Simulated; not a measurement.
# Mg4Pt2Si2, r2SCAN: a self-consistent calculation at fixed positions

Program: an electronic-structure code (development build), plane waves with its own PAW datasets. The cell is strained, with displaced atoms. It was generated, and needn't be a real material.

## Input

Lengths are in Å, energies in eV and positions fractional. Keys for the starting density, mixing and convergence are left out.

```yaml
crystal:
  lattice:
    - [2.024782, 3.509113, -0.111541]
    - [-2.145932, 3.579059, -0.05988]
    - [-0.103735, -0.198731, 8.171954]
  atoms:
    - { symbol: Mg, position: [0.316511, 0.360885, 0.576734] }
    - { symbol: Mg, position: [0.676861, 0.683572, 0.077698] }
    - { symbol: Mg, position: [0.321939, 0.327629, 0.915309] }
    - { symbol: Mg, position: [0.645455, 0.644492, 0.438827] }
    - { symbol: Pt, position: [0.358842, 0.310918, 0.255126] }
    - { symbol: Pt, position: [0.65873, 0.684451, 0.75959] }
    - { symbol: Si, position: [0.958269, 0.032552, 0.246631] }
    - { symbol: Si, position: [0.0247, 0.011116, 0.741586] }
kpoints:
  mp_grid: { grid: [5, 5, 3], shift: [0.0, 0.0, 0.5] }
magnetization:
  spin_polarized: false
scf:
  occupations: { method: fermi_dirac }
  lower_state_search: "off"
hamiltonian:
  pseudopotentials: { kind: paw }
  xc: r2scan
basis:
  ecutwfc: 500
```

## Result

- Free energy: -34060.7856 eV per cell, -4257.5982 eV per atom (its zero depends on the PAW datasets)
- Energy extrapolated to zero smearing: -34060.7478 eV per cell
- Valence electrons: 84
- k-points at the start of the run: 38
- Spin: not polarised

Electrons near each atom are the smooth valence density's integral over a sphere (radii in Å: Mg 1.40, Pt 1.40, Si 1.40). The spheres may overlap, only waves up to 11 Å⁻¹ are summed, and the values aren't ionic charges.

| Atom | Electrons |
|---|---|
| Mg 1 | 9.36 |
| Mg 2 | 9.33 |
| Mg 3 | 9.36 |
| Mg 4 | 9.31 |
| Pt 5 | 17.55 |
| Pt 6 | 17.56 |
| Si 7 | 4.02 |
| Si 8 | 3.88 |

Long-wave Fourier components of the smooth valence density, as the integral over the cell of the density times exp(-iG·r), in electrons:

| h k l | d, Å | Re | Im |
|---|---|---|---|
| 0 0 1 | 8.163 | -0.27 | 1.16 |
| 0 0 2 | 4.081 | -12.4 | 1.61 |
| 0 1 0 | 3.647 | -23.0 | -0.21 |
| 1 1 0 | 3.539 | -24.4 | 0.03 |
| 1 0 0 | 3.538 | -26.1 | 0.03 |
| 0 1 -1 | 3.333 | 13.4 | 2.15 |
| 0 1 1 | 3.327 | -8.19 | -0.15 |
| 1 1 -1 | 3.307 | -12.8 | 1.64 |
| 1 0 -1 | 3.303 | 7.66 | 0.29 |
| 1 0 1 | 3.192 | -5.35 | 2.87 |
| 1 1 1 | 3.191 | 5.11 | -1.68 |
| 1 1 -2 | 2.741 | 0.45 | -2.14 |
| 1 0 -2 | 2.738 | 1.37 | 1.99 |
| 0 1 -2 | 2.723 | -4.46 | 2.49 |

This state isn't known to be the ground state.
